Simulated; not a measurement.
# Sr4Lu4Sb4, LDA: a self-consistent calculation at fixed positions

Program: an electronic-structure code (development build), plane waves with its own PAW datasets. The cell is a known structure type with other elements put in, at an estimated volume. It was generated, and needn't be a real material.

## Input

Lengths are in Å, energies in eV and positions fractional. Keys for the starting density, mixing and convergence are left out.

```yaml
crystal:
  lattice:
    - [8.609792, 0.0, 0.0]
    - [0.0, 5.155321, 0.0]
    - [0.0, 0.0, 9.04983]
  atoms:
    - { symbol: Sr, position: [0.0034, 0.25, 0.2909] }
    - { symbol: Sr, position: [0.4966, 0.75, 0.7909] }
    - { symbol: Sr, position: [0.5034, 0.25, 0.2091] }
    - { symbol: Sr, position: [0.9966, 0.75, 0.7091] }
    - { symbol: Lu, position: [0.339, 0.75, 0.4243] }
    - { symbol: Lu, position: [0.161, 0.25, 0.9243] }
    - { symbol: Lu, position: [0.839, 0.75, 0.0757] }
    - { symbol: Lu, position: [0.661, 0.25, 0.5757] }
    - { symbol: Sb, position: [0.2752, 0.25, 0.5927] }
    - { symbol: Sb, position: [0.2248, 0.75, 0.0927] }
    - { symbol: Sb, position: [0.7752, 0.25, 0.9073] }
    - { symbol: Sb, position: [0.7248, 0.75, 0.4073] }
kpoints:
  mp_grid: { grid: [2, 4, 2], shift: [0.5, 0.5, 0.0] }
magnetization:
  spin_polarized: false
scf:
  occupations: { method: gaussian, width: 0.0437 }
  lower_state_search: "off"
hamiltonian:
  pseudopotentials: { kind: paw }
  xc: lda
basis:
  ecutwfc: 420
```

## Result

- Free energy: -97098.4992 eV per cell, -8091.5416 eV per atom (its zero depends on the PAW datasets)
- Energy extrapolated to zero smearing: -97098.4894 eV per cell
- Valence electrons: 200
- k-points at the start of the run: 4
- Spin: not polarised

Electrons near each atom are the smooth valence density's integral over a sphere (radii in Å: Sr 1.40, Lu 1.40, Sb 1.40). The spheres may overlap, only waves up to 11 Å⁻¹ are summed, and the values aren't ionic charges.

| Atom | Electrons |
|---|---|
| Sr 1 | 8.03 |
| Sr 2 | 8.03 |
| Sr 3 | 8.03 |
| Sr 4 | 8.03 |
| Lu 5 | 22.86 |
| Lu 6 | 22.86 |
| Lu 7 | 22.86 |
| Lu 8 | 22.86 |
| Sb 9 | 13.18 |
| Sb 10 | 13.18 |
| Sb 11 | 13.18 |
| Sb 12 | 13.18 |

Long-wave Fourier components of the smooth valence density, as its integral over the cell times exp(-iG·r), in electrons:

| h k l | d, Å | Re | Im |
|---|---|---|---|
| 1 0 1 | 6.238 | 41.2 | 0.00 |
| 1 0 -1 | 6.238 | 41.2 | 0.00 |
| 0 0 2 | 4.525 | 43.2 | 0.00 |
| 0 1 1 | 4.479 | 37.4 | 0.00 |
| 0 1 -1 | 4.479 | -37.4 | 0.00 |
| 2 0 0 | 4.305 | -52.7 | 0.00 |
| 1 0 2 | 4.005 | 14.9 | 0.00 |
| 1 0 -2 | 4.005 | -14.9 | 0.00 |
| 1 1 1 | 3.974 | -23.2 | 0.00 |
| 1 1 -1 | 3.974 | -23.2 | 0.00 |
| 1 -1 1 | 3.974 | 23.2 | 0.00 |
| 1 -1 -1 | 3.974 | 23.2 | 0.00 |
| 2 0 1 | 3.888 | 23.7 | 0.00 |
| 2 0 -1 | 3.888 | -23.7 | 0.00 |

This state isn't known to be the ground state.
